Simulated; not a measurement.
# N2C2H4, r2SCAN: a self-consistent calculation at fixed positions

Program: an electronic-structure code (development build), plane waves with its own PAW datasets. The system is an isolated atom, molecule or cluster in a periodic box.

## Input

Lengths are in Å, energies in eV and positions fractional. Keys for the starting density, mixing and convergence are left out.

```yaml
crystal:
  lattice:
    - [12.67865, 0.0, 0.0]
    - [0.0, 14.768811, 0.0]
    - [0.0, 0.0, 13.806937]
  atoms:
    - { symbol: "N", position: [0.482741345, 0.592751772, 0.486268373] }
    - { symbol: C, position: [0.515237868, 0.508928796, 0.540950401] }
    - { symbol: C, position: [0.552137353, 0.445198511, 0.490630158] }
    - { symbol: "N", position: [0.587726109, 0.369383405, 0.447092507] }
    - { symbol: H, position: [0.493161244, 0.646073318, 0.53812108] }
    - { symbol: H, position: [0.412273891, 0.585169547, 0.479689254] }
    - { symbol: H, position: [0.517278447, 0.510925146, 0.621416658] }
    - { symbol: H, position: [0.552265777, 0.353926682, 0.378583342] }
kpoints:
  mp_grid: { grid: [1, 1, 1], shift: [0.0, 0.0, 0.0] }
magnetization:
  spin_polarized: false
scf:
  occupations: { method: fixed }
  lower_state_search: "off"
hamiltonian:
  pseudopotentials: { kind: paw }
  xc: r2scan
basis:
  ecutwfc: 500
```

## Result

- Free energy: -1333.3955 eV per cell, -166.6744 eV per atom (its zero depends on the PAW datasets)
- Valence electrons: 22
- k-points at the start of the run: 1
- Spin: not polarised

Electrons near each atom are the smooth valence density's integral over a sphere (radii in Å: N 1.02, C 1.06, H 0.66). The spheres may overlap, only waves up to 11 Å⁻¹ are summed, and the values aren't ionic charges.

| Atom | Electrons |
|---|---|
| N 1 | 5.46 |
| C 2 | 4.77 |
| C 3 | 4.60 |
| N 4 | 5.18 |
| H 5 | 0.87 |
| H 6 | 1.21 |
| H 7 | 0.83 |
| H 8 | 0.83 |

Long-wave Fourier components of the smooth valence density, as its integral over the cell times exp(-iG·r), in electrons:

| h k l | d, Å | Re | Im |
|---|---|---|---|
| 0 1 0 | 14.769 | -18.0 | -1.50 |
| 0 0 1 | 13.807 | -20.6 | -1.24 |
| 1 0 0 | 12.679 | -20.2 | 3.68 |
| 0 1 1 | 10.086 | 15.3 | 1.60 |
| 0 1 -1 | 10.086 | 18.5 | 0.71 |
| 1 1 0 | 9.620 | 19.7 | -1.88 |
| 1 -1 0 | 9.620 | 13.6 | -3.57 |
| 1 0 1 | 9.339 | 19.7 | -2.43 |
| 1 0 -1 | 9.339 | 18.0 | -4.25 |
| 1 1 1 | 7.893 | -17.6 | 0.86 |
| 1 1 -1 | 7.893 | -19.2 | 2.99 |
| 1 -1 1 | 7.893 | -14.6 | 3.65 |
| 1 -1 -1 | 7.893 | -10.8 | 2.45 |
| 0 2 0 | 7.384 | 8.77 | 1.35 |

This state isn't known to be the ground state.
